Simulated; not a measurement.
# Nd2Sb4Hg2, a composed functional: a self-consistent calculation at fixed positions

Program: an electronic-structure code (development build), plane waves with its own PAW datasets. The cell is a known structure type with other elements put in, then strained and with its atoms displaced. It was generated, and needn't be a real material.

## Input

Lengths are in Å, energies in eV and positions fractional. Keys for the starting density, mixing and convergence are left out.

```yaml
crystal:
  lattice:
    - [4.648061, 0.109803, 0.08317]
    - [0.109803, 4.634227, 0.030098]
    - [0.195197, 0.070638, 10.622897]
  atoms:
    - { symbol: Nd, position: [0.307967, 0.293692, 0.26521] }
    - { symbol: Nd, position: [0.816204, 0.767509, 0.730813] }
    - { symbol: Sb, position: [0.131631, 0.265474, 0.627336] }
    - { symbol: Sb, position: [0.731553, 0.683539, 0.366039] }
    - { symbol: Sb, position: [0.733673, 0.295875, 0.494927] }
    - { symbol: Sb, position: [0.255794, 0.688171, 0.542119] }
    - { symbol: Hg, position: [0.711293, 0.229699, 0.993384] }
    - { symbol: Hg, position: [0.2406, 0.809184, 0.964595] }
kpoints:
  mp_grid: { grid: [4, 4, 2], shift: [0.5, 0.0, 0.0] }
magnetization:
  spin_polarized: false
scf:
  occupations: { method: fermi_dirac }
  lower_state_search: "off"
hamiltonian:
  pseudopotentials: { kind: paw }
  xc:
    exchange: { pbe: { weight: 1.0, kappa: 0.829, mu: 0.1652 } }
    correlation: pbe
basis:
  ecutwfc: 420
```

## Result

- Free energy: -67727.8997 eV per cell, -8465.9875 eV per atom (its zero depends on the PAW datasets)
- Energy extrapolated to zero smearing: -67727.2245 eV per cell
- Valence electrons: 128
- k-points at the start of the run: 16
- Spin: not polarised

Electrons near each atom are the smooth valence density's integral over a sphere (radii in Å: Nd 1.40, Sb 1.40, Hg 1.40). The spheres may overlap, only waves up to 11 Å⁻¹ are summed, and the values aren't ionic charges.

| Atom | Electrons |
|---|---|
| Nd 1 | 11.53 |
| Nd 2 | 11.68 |
| Sb 3 | 13.88 |
| Sb 4 | 13.57 |
| Sb 5 | 13.85 |
| Sb 6 | 13.74 |
| Hg 7 | 18.50 |
| Hg 8 | 18.51 |

Long-wave Fourier components of the smooth valence density, as its integral over the cell times exp(-iG·r), in electrons:

| h k l | d, Å | Re | Im |
|---|---|---|---|
| 0 0 1 | 10.617 | -12.3 | 7.88 |
| 0 0 2 | 5.309 | 32.9 | 2.70 |
| 1 0 0 | 4.642 | 2.55 | 2.40 |
| 0 1 0 | 4.630 | -7.37 | -1.86 |
| 1 0 1 | 4.310 | -2.38 | 11.3 |
| 0 1 1 | 4.263 | 10.9 | 6.56 |
| 0 1 -1 | 4.226 | 26.4 | -6.38 |
| 1 0 -1 | 4.198 | -9.47 | -15.6 |
| 1 0 2 | 3.558 | -19.3 | -7.64 |
| 0 0 3 | 3.539 | 28.9 | 17.9 |
| 0 1 2 | 3.510 | -12.6 | -4.20 |
| 0 1 -2 | 3.469 | 16.7 | -4.87 |
| 1 0 -2 | 3.434 | 10.1 | 10.5 |
| 1 1 0 | 3.358 | 15.8 | -0.20 |

This state isn't known to be the ground state.
